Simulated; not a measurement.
# Cr4V2C3N, a composed functional: a self-consistent calculation at fixed positions

Program: an electronic-structure code (development build), plane waves with its own PAW datasets. The cell is a crystal's, with a point defect. It was generated, and needn't be a real material.

## Input

Lengths are in Å, energies in eV and positions fractional. Keys for the starting density, mixing and convergence are left out.

```yaml
crystal:
  lattice:
    - [2.882413, 0.005551, 0.00076]
    - [1.432178, -4.723473, 0.017652]
    - [-0.001864, 0.026042, -7.101172]
  atoms:
    - { symbol: Cr, position: [0.145942, 0.717095, 0.930894] }
    - { symbol: Cr, position: [0.864542, 0.277976, 0.43161] }
    - { symbol: Cr, position: [0.86462, 0.283811, 0.071194] }
    - { symbol: Cr, position: [0.141096, 0.722851, 0.572145] }
    - { symbol: V, position: [0.410471, 0.180449, 0.747347] }
    - { symbol: V, position: [0.593666, 0.809177, 0.250077] }
    - { symbol: C, position: [0.753828, 0.484861, 0.75084] }
    - { symbol: C, position: [0.252812, 0.512383, 0.253034] }
    - { symbol: "N", position: [0.494567, 0.99875, 0.000411] }
    - { symbol: C, position: [0.494662, 0.008315, 0.498533] }
kpoints:
  mp_grid: { grid: [6, 4, 3], shift: [0.5, 0.5, 0.5] }
magnetization:
  spin_polarized: false
scf:
  occupations: { method: fermi_dirac }
  lower_state_search: "off"
hamiltonian:
  pseudopotentials: { kind: paw }
  xc: { exchange: { rpw86: 0.85, pbe: 0.15 }, correlation: vwn5 }
basis:
  ecutwfc: 420
```

## Result

- Free energy: -20774.8647 eV per cell, -2077.4865 eV per atom (its zero depends on the PAW datasets)
- Energy extrapolated to zero smearing: -20774.7157 eV per cell
- Valence electrons: 99
- k-points at the start of the run: 36
- Spin: not polarised

Electrons near each atom are the smooth valence density's integral over a sphere (radii in Å: Cr 1.40, V 1.40, C 1.06, N 1.02). The spheres may overlap, only waves up to 11 Å⁻¹ are summed, and the values aren't ionic charges.

| Atom | Electrons |
|---|---|
| Cr 1 | 13.96 |
| Cr 2 | 14.06 |
| Cr 3 | 13.92 |
| Cr 4 | 13.94 |
| V 5 | 13.10 |
| V 6 | 13.10 |
| C 7 | 3.92 |
| C 8 | 3.95 |
| N 9 | 5.17 |
| C 10 | 4.26 |

Long-wave Fourier components of the smooth valence density, as its integral over the cell times exp(-iG·r), in electrons:

| h k l | d, Å | Re | Im |
|---|---|---|---|
| 0 0 1 | 7.101 | 0.73 | 0.07 |
| 0 1 0 | 4.726 | 0.50 | 0.10 |
| 0 1 -1 | 3.948 | -0.14 | -0.10 |
| 0 1 1 | 3.921 | 0.53 | 1.10 |
| 0 0 2 | 3.550 | 8.68 | -0.63 |
| 0 1 -2 | 2.849 | -0.52 | -0.30 |
| 0 1 2 | 2.829 | -0.85 | -0.52 |
| 1 0 0 | 2.760 | 4.19 | -0.61 |
| 1 1 0 | 2.754 | 4.42 | -1.00 |
| 1 0 1 | 2.574 | 14.2 | -0.40 |
| 1 0 -1 | 2.571 | -16.1 | 0.05 |
| 1 1 -1 | 2.570 | 14.4 | -0.51 |
| 1 1 1 | 2.565 | -16.5 | -0.14 |
| 0 0 3 | 2.367 | 1.37 | 0.00 |

This state isn't known to be the ground state.
